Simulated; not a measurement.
# Cu2Cr4O7, PBE: a self-consistent calculation at fixed positions

Program: an electronic-structure code (development build), plane waves with its own PAW datasets. The cell is a crystal's, with a point defect. It was generated, and needn't be a real material.

## Input

Lengths are in Å, energies in eV and positions fractional. Keys for the starting density, mixing and convergence are left out.

```yaml
crystal:
  lattice:
    - [-2.941083, 3.072645, 3.99893]
    - [2.95316, -2.895475, 3.871029]
    - [3.030916, 2.985307, -3.861673]
  atoms:
    - { symbol: Cu, position: [0.136874, 0.879959, 0.266284] }
    - { symbol: Cu, position: [0.870226, 0.112604, 0.75336] }
    - { symbol: Cr, position: [0.984216, 0.490353, 0.498707] }
    - { symbol: Cr, position: [0.500316, 0.484021, 0.49034] }
    - { symbol: Cr, position: [0.517956, 0.519627, 0.015058] }
    - { symbol: Cr, position: [0.493962, 0.995634, 0.009134] }
    - { symbol: O, position: [0.710953, 0.239505, 0.461826] }
    - { symbol: O, position: [0.221335, 0.264114, 0.523496] }
    - { symbol: O, position: [0.291437, 0.256529, 0.039631] }
    - { symbol: O, position: [0.252307, 0.713826, 0.957048] }
    - { symbol: O, position: [0.2916, 0.745545, 0.531968] }
    - { symbol: O, position: [0.71758, 0.730401, 0.929981] }
    - { symbol: O, position: [0.752891, 0.718454, 0.452957] }
kpoints:
  mp_grid: { grid: [4, 4, 4], shift: [0.5, 0.0, 0.5] }
magnetization:
  spin_polarized: false
scf:
  occupations: { method: gaussian, width: 0.2856 }
  lower_state_search: "off"
hamiltonian:
  pseudopotentials: { kind: paw }
  xc: pbe
basis:
  ecutwfc: 420
```

## Result

- Free energy: -30730.5008 eV per cell, -2363.8847 eV per atom (its zero depends on the PAW datasets)
- Energy extrapolated to zero smearing: -30730.1348 eV per cell
- Valence electrons: 136
- k-points at the start of the run: 32
- Spin: not polarised

Electrons near each atom are the smooth valence density's integral over a sphere (radii in Å: Cu 1.40, Cr 1.40, O 0.95). The spheres may overlap, only waves up to 11 Å⁻¹ are summed, and the values aren't ionic charges.

| Atom | Electrons |
|---|---|
| Cu 1 | 19.00 |
| Cu 2 | 18.60 |
| Cr 3 | 13.98 |
| Cr 4 | 14.29 |
| Cr 5 | 13.98 |
| Cr 6 | 14.05 |
| O 7 | 5.76 |
| O 8 | 5.69 |
| O 9 | 5.71 |
| O 10 | 5.73 |
| O 11 | 5.69 |
| O 12 | 5.69 |
| O 13 | 5.74 |

Long-wave Fourier components of the smooth valence density, as its integral over the cell times exp(-iG·r), in electrons:

| h k l | d, Å | Re | Im |
|---|---|---|---|
| 1 0 0 | 4.904 | -4.89 | -3.61 |
| 0 1 0 | 4.766 | -1.33 | 5.48 |
| 1 0 -1 | 4.756 | -2.37 | -6.93 |
| 0 1 -1 | 4.695 | 3.94 | 5.55 |
| 0 0 1 | 4.319 | -6.83 | -1.03 |
| 1 -1 0 | 4.192 | 5.12 | -0.22 |
| 1 1 -1 | 3.932 | -3.14 | -0.47 |
| 1 -1 1 | 3.026 | -26.5 | 2.52 |
| 1 -1 -1 | 2.991 | 34.6 | 3.03 |
| 1 1 0 | 2.958 | 24.3 | -3.37 |
| 2 0 -1 | 2.912 | 32.1 | 2.35 |
| 1 1 -2 | 2.860 | -31.1 | -6.92 |
| 0 2 -1 | 2.826 | -23.8 | -5.41 |
| 1 0 1 | 2.615 | -36.3 | -0.66 |

This state isn't known to be the ground state.
